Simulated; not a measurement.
# C4Ta4N4, r2SCAN: a self-consistent calculation at fixed positions

Program: an electronic-structure code (development build), plane waves with its own PAW datasets. The cell is a known structure type with other elements put in, at an estimated volume. It was generated, and needn't be a real material.

## Input

Lengths are in Å, energies in eV and positions fractional. Keys for the starting density, mixing and convergence are left out.

```yaml
crystal:
  lattice:
    - [5.034011, 0.0, 0.0]
    - [0.0, 5.094541, 0.0]
    - [-0.892896, 0.0, 5.169314]
  atoms:
    - { symbol: C, position: [0.063, 0.328, 0.346] }
    - { symbol: C, position: [0.937, 0.828, 0.154] }
    - { symbol: C, position: [0.937, 0.672, 0.654] }
    - { symbol: C, position: [0.063, 0.172, 0.846] }
    - { symbol: Ta, position: [0.294, 0.046, 0.215] }
    - { symbol: Ta, position: [0.706, 0.546, 0.285] }
    - { symbol: Ta, position: [0.706, 0.954, 0.785] }
    - { symbol: Ta, position: [0.294, 0.454, 0.715] }
    - { symbol: "N", position: [0.442, 0.744, 0.481] }
    - { symbol: "N", position: [0.558, 0.244, 0.019] }
    - { symbol: "N", position: [0.558, 0.256, 0.519] }
    - { symbol: "N", position: [0.442, 0.756, 0.981] }
kpoints:
  mp_grid: { grid: [4, 4, 4], shift: [0.0, 0.0, 0.0] }
magnetization:
  spin_polarized: false
scf:
  occupations: { method: tetrahedron }
  lower_state_search: "off"
hamiltonian:
  pseudopotentials: { kind: paw }
  xc: r2scan
basis:
  ecutwfc: 500
```

## Result

- Free energy: -42318.2903 eV per cell, -3526.5242 eV per atom (its zero depends on the PAW datasets)
- Valence electrons: 88
- k-points at the start of the run: 30
- Spin: not polarised

Electrons near each atom are the smooth valence density's integral over a sphere (radii in Å: C 1.06, Ta 1.40, N 1.02). The spheres may overlap, only waves up to 11 Å⁻¹ are summed, and the values aren't ionic charges.

| Atom | Electrons |
|---|---|
| C 1 | 3.78 |
| C 2 | 3.78 |
| C 3 | 3.78 |
| C 4 | 3.78 |
| Ta 5 | 11.84 |
| Ta 6 | 11.84 |
| Ta 7 | 11.84 |
| Ta 8 | 11.84 |
| N 9 | 5.06 |
| N 10 | 5.06 |
| N 11 | 5.06 |
| N 12 | 5.06 |

Long-wave Fourier components of the smooth valence density, as its integral over the cell times exp(-iG·r), in electrons:

| h k l | d, Å | Re | Im |
|---|---|---|---|
| 1 0 0 | 4.961 | -14.7 | 0.00 |
| 0 1 1 | 3.628 | 10.2 | 0.00 |
| 0 1 -1 | 3.628 | 10.2 | 0.00 |
| 1 1 0 | 3.554 | -6.68 | 0.00 |
| 1 -1 0 | 3.554 | 6.68 | 0.00 |
| 1 1 -1 | 3.111 | 23.4 | 0.00 |
| 1 -1 -1 | 3.111 | 23.4 | 0.00 |
| 1 1 1 | 2.775 | -19.8 | 0.00 |
| 1 -1 1 | 2.775 | -19.8 | 0.00 |
| 0 0 2 | 2.585 | -10.7 | 0.00 |
| 0 2 0 | 2.547 | 1.38 | 0.00 |
| 2 0 0 | 2.480 | -3.46 | 0.00 |
| 1 0 -2 | 2.471 | -3.25 | 0.00 |
| 0 1 2 | 2.305 | 0.65 | 0.00 |

This state isn't known to be the ground state.
